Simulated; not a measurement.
# O4S4La4Cu4, LDA: a self-consistent calculation at fixed positions

Program: an electronic-structure code (development build), plane waves with its own PAW datasets. The cell is a slab in vacuum. It was generated, and needn't be a real material.

## Input

Lengths are in Å, energies in eV and positions fractional. Keys for the starting density, mixing and convergence are left out.

```yaml
crystal:
  lattice:
    - [8.459725, 0.0, 0.0]
    - [0.148462, 4.069017, 0.0]
    - [0.0, 0.0, 22.14414213]
  atoms:
    - { symbol: O, position: [0.016685, 0.282548, 0.36284951] }
    - { symbol: O, position: [0.01551, 0.250082, 0.54137283] }
    - { symbol: O, position: [0.016363, 0.840709, 0.45900101] }
    - { symbol: O, position: [0.014536, 0.784045, 0.64246166] }
    - { symbol: S, position: [0.678663, 0.250356, 0.44693467] }
    - { symbol: S, position: [0.676546, 0.252167, 0.63280318] }
    - { symbol: S, position: [0.323371, 0.774114, 0.35987864] }
    - { symbol: S, position: [0.336716, 0.713004, 0.5473515] }
    - { symbol: La, position: [0.166597, 0.294081, 0.46506436] }
    - { symbol: La, position: [0.174353, 0.273776, 0.6407231] }
    - { symbol: La, position: [0.86107, 0.754601, 0.36325488] }
    - { symbol: La, position: [0.85941, 0.812166, 0.54859281] }
    - { symbol: Cu, position: [0.505142, 0.264325, 0.35753834] }
    - { symbol: Cu, position: [0.49733, 0.291161, 0.54620927] }
    - { symbol: Cu, position: [0.518017, 0.758058, 0.45813083] }
    - { symbol: Cu, position: [0.515314, 0.758831, 0.63863772] }
kpoints:
  mp_grid: { grid: [2, 5, 1], shift: [0.0, 0.0, 0.0] }
magnetization:
  spin_polarized: false
scf:
  occupations: { method: fermi_dirac }
hamiltonian:
  pseudopotentials: { kind: paw }
  xc: lda
basis:
  ecutwfc: 420
efield:
  axis: 3
  dipole_correction: true
  amplitude: 0.035
```

## Result

- Free energy: -56240.4892 eV per cell, -3515.0306 eV per atom (its zero depends on the PAW datasets)
- Energy extrapolated to zero smearing: -56240.4486 eV per cell
- Valence electrons: 168
- k-points at the start of the run: 6
- Spin: not polarised

Electrons near each atom are the smooth valence density's integral over a sphere (radii in Å: O 0.95, S 1.32, La 1.40, Cu 1.40). The spheres may overlap, only waves up to 11 Å⁻¹ are summed, and the values aren't ionic charges.

| Atom | Electrons |
|---|---|
| O 1 | 5.53 |
| O 2 | 5.71 |
| O 3 | 5.64 |
| O 4 | 5.54 |
| S 5 | 5.30 |
| S 6 | 5.24 |
| S 7 | 5.08 |
| S 8 | 5.43 |
| La 9 | 8.38 |
| La 10 | 8.13 |
| La 11 | 8.19 |
| La 12 | 8.24 |
| Cu 13 | 18.24 |
| Cu 14 | 18.63 |
| Cu 15 | 18.39 |
| Cu 16 | 18.32 |

Long-wave Fourier components of the smooth valence density, as its integral over the cell times exp(-iG·r), in electrons:

| h k l | d, Å | Re | Im |
|---|---|---|---|
| 0 0 1 | 22.144 | -133 | 0.99 |
| 0 0 2 | 11.072 | 53.9 | -2.08 |
| 1 0 0 | 8.454 | -38.5 | -0.05 |
| 1 0 1 | 7.898 | 33.0 | -0.49 |
| 1 0 -1 | 7.898 | 27.9 | 0.40 |
| 0 0 3 | 7.381 | 15.1 | 2.94 |
| 1 0 2 | 6.719 | -14.8 | 1.39 |
| 1 0 -2 | 6.719 | -8.87 | -1.58 |
| 1 0 3 | 5.560 | -4.05 | -1.41 |
| 1 0 -3 | 5.560 | -6.05 | 3.65 |
| 0 0 4 | 5.536 | -34.8 | -2.88 |
| 1 0 4 | 4.631 | 11.9 | -0.57 |
| 1 0 -4 | 4.631 | 8.82 | -4.99 |
| 0 0 5 | 4.429 | 8.90 | 1.51 |

This state isn't known to be the ground state.
